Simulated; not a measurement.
# ZnCl3, r2SCAN: a self-consistent calculation at fixed positions

Program: an electronic-structure code (development build), plane waves with its own PAW datasets. The system is an isolated atom, molecule or cluster in a periodic box.

## Input

Lengths are in Å, energies in eV and positions fractional. Keys for the starting density, mixing and convergence are left out.

```yaml
crystal:
  lattice:
    - [14.388538, 0.0, 0.0]
    - [0.0, 14.697453, 0.0]
    - [0.0, 0.0, 12.938498]
  atoms:
    - { symbol: Zn, position: [0.456745592, 0.512955578, 0.557483815] }
    - { symbol: Cl, position: [0.610685296, 0.48137657, 0.56705414] }
    - { symbol: Cl, position: [0.389314704, 0.381131969, 0.493123978] }
    - { symbol: Cl, position: [0.440337792, 0.618868031, 0.43294586] }
kpoints:
  mp_grid: { grid: [1, 1, 1], shift: [0.0, 0.0, 0.0] }
magnetization:
  spin_polarized: true
scf:
  occupations: { method: fermi_dirac }
hamiltonian:
  pseudopotentials: { kind: paw }
  xc: r2scan
basis:
  ecutwfc: 500
```

## Result

- Free energy: -6577.7747 eV per cell, -1644.4437 eV per atom (its zero depends on the PAW datasets)
- Energy extrapolated to zero smearing: -6577.6688 eV per cell
- Valence electrons: 33
- k-points at the start of the run: 1
- Spin: collinear
- Total spin moment of the cell: about -1.0 μB

Electrons near each atom are the smooth valence density's integral over a sphere (radii in Å: Zn 1.40, Cl 1.28). The spheres may overlap, only waves up to 11 Å⁻¹ are summed, and the values aren't ionic charges. The spin moments are the program's own, from other spheres that don't overlap.

| Atom | Electrons | Spin moment, μB |
|---|---|---|
| Zn 1 | 11.15 | -0.01 |
| Cl 2 | 6.08 | -0.22 |
| Cl 3 | 6.06 | -0.25 |
| Cl 4 | 6.09 | -0.21 |

Long-wave Fourier components of the smooth valence density, as its integral over the cell times exp(-iG·r), in electrons:

| h k l | d, Å | Re | Im |
|---|---|---|---|
| 0 1 0 | 14.697 | -28.4 | 0.10 |
| 1 0 0 | 14.389 | -28.0 | -5.54 |
| 0 0 1 | 12.938 | -30.0 | 3.64 |
| 1 1 0 | 10.282 | 23.7 | 2.65 |
| 1 -1 0 | 10.282 | 24.7 | 4.64 |
| 0 1 1 | 9.712 | 27.4 | -4.09 |
| 0 1 -1 | 9.712 | 24.1 | 4.58 |
| 1 0 1 | 9.621 | 23.6 | 2.30 |
| 1 0 -1 | 9.621 | 27.4 | 8.45 |
| 1 1 1 | 8.050 | -21.2 | 0.46 |
| 1 1 -1 | 8.050 | -21.4 | -6.40 |
| 1 -1 1 | 8.050 | -19.7 | -0.26 |
| 1 -1 -1 | 8.050 | -25.7 | -8.21 |
| 0 2 0 | 7.349 | 17.8 | -0.24 |

This state isn't known to be the ground state.
